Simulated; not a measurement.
# Sc2ReO6Mg, PBEsol: a self-consistent calculation at fixed positions

Program: an electronic-structure code (development build), plane waves with its own PAW datasets. The cell is a known structure type with other elements put in, at an estimated volume. It was generated, and needn't be a real material.

## Input

Lengths are in Å, energies in eV and positions fractional. Keys for the starting density, mixing and convergence are left out.

```yaml
crystal:
  lattice:
    - [0.0, 3.688521, 3.688521]
    - [3.688521, 0.0, 3.688521]
    - [3.688521, 3.688521, 0.0]
  atoms:
    - { symbol: Sc, position: [0.25, 0.25, 0.25] }
    - { symbol: Sc, position: [0.75, 0.75, 0.75] }
    - { symbol: Re, position: [0.0, 0.0, 0.0] }
    - { symbol: O, position: [0.7575, 0.2425, 0.2425] }
    - { symbol: O, position: [0.2425, 0.7575, 0.2425] }
    - { symbol: O, position: [0.2425, 0.7575, 0.7575] }
    - { symbol: O, position: [0.7575, 0.2425, 0.7575] }
    - { symbol: O, position: [0.2425, 0.2425, 0.7575] }
    - { symbol: O, position: [0.7575, 0.7575, 0.2425] }
    - { symbol: Mg, position: [0.5, 0.5, 0.5] }
kpoints:
  mp_grid: { grid: [4, 4, 4], shift: [0.0, 0.0, 0.0] }
magnetization:
  spin_polarized: false
scf:
  occupations: { method: methfessel_paxton, width: 0.1069 }
  lower_state_search: "off"
hamiltonian:
  pseudopotentials: { kind: paw }
  xc: pbesol
basis:
  ecutwfc: 420
```

## Result

- Free energy: -20241.3912 eV per cell, -2024.1391 eV per atom (its zero depends on the PAW datasets)
- Energy extrapolated to zero smearing: -20241.3884 eV per cell
- Valence electrons: 83
- k-points at the start of the run: 8
- Spin: not polarised

Electrons near each atom are the smooth valence density's integral over a sphere (radii in Å: Sc 1.40, Re 1.40, O 0.95, Mg 1.40). The spheres may overlap, only waves up to 11 Å⁻¹ are summed, and the values aren't ionic charges.

| Atom | Electrons |
|---|---|
| Sc 1 | 9.34 |
| Sc 2 | 9.34 |
| Re 3 | 16.67 |
| O 4 | 5.88 |
| O 5 | 5.88 |
| O 6 | 5.88 |
| O 7 | 5.88 |
| O 8 | 5.88 |
| O 9 | 5.88 |
| Mg 10 | 11.19 |

Long-wave Fourier components of the smooth valence density, as its integral over the cell times exp(-iG·r), in electrons:

| h k l | d, Å | Re | Im |
|---|---|---|---|
| 0 0 1 | 4.259 | 3.95 | 0.00 |
| 0 1 0 | 4.259 | 3.95 | 0.00 |
| 1 0 0 | 4.259 | 3.95 | 0.00 |
| 1 1 1 | 4.259 | 3.95 | 0.00 |
| 0 1 1 | 3.688 | 13.0 | 0.00 |
| 1 0 1 | 3.688 | 13.0 | 0.00 |
| 1 1 0 | 3.688 | 13.0 | 0.00 |
| 0 1 -1 | 2.608 | 16.7 | 0.00 |
| 1 0 -1 | 2.608 | 16.7 | 0.00 |
| 1 1 2 | 2.608 | 16.7 | 0.00 |
| 1 2 1 | 2.608 | 16.7 | 0.00 |
| 1 -1 0 | 2.608 | 16.7 | 0.00 |
| 2 1 1 | 2.608 | 16.7 | 0.00 |
| 0 1 2 | 2.224 | -0.92 | 0.00 |

This state isn't known to be the ground state.
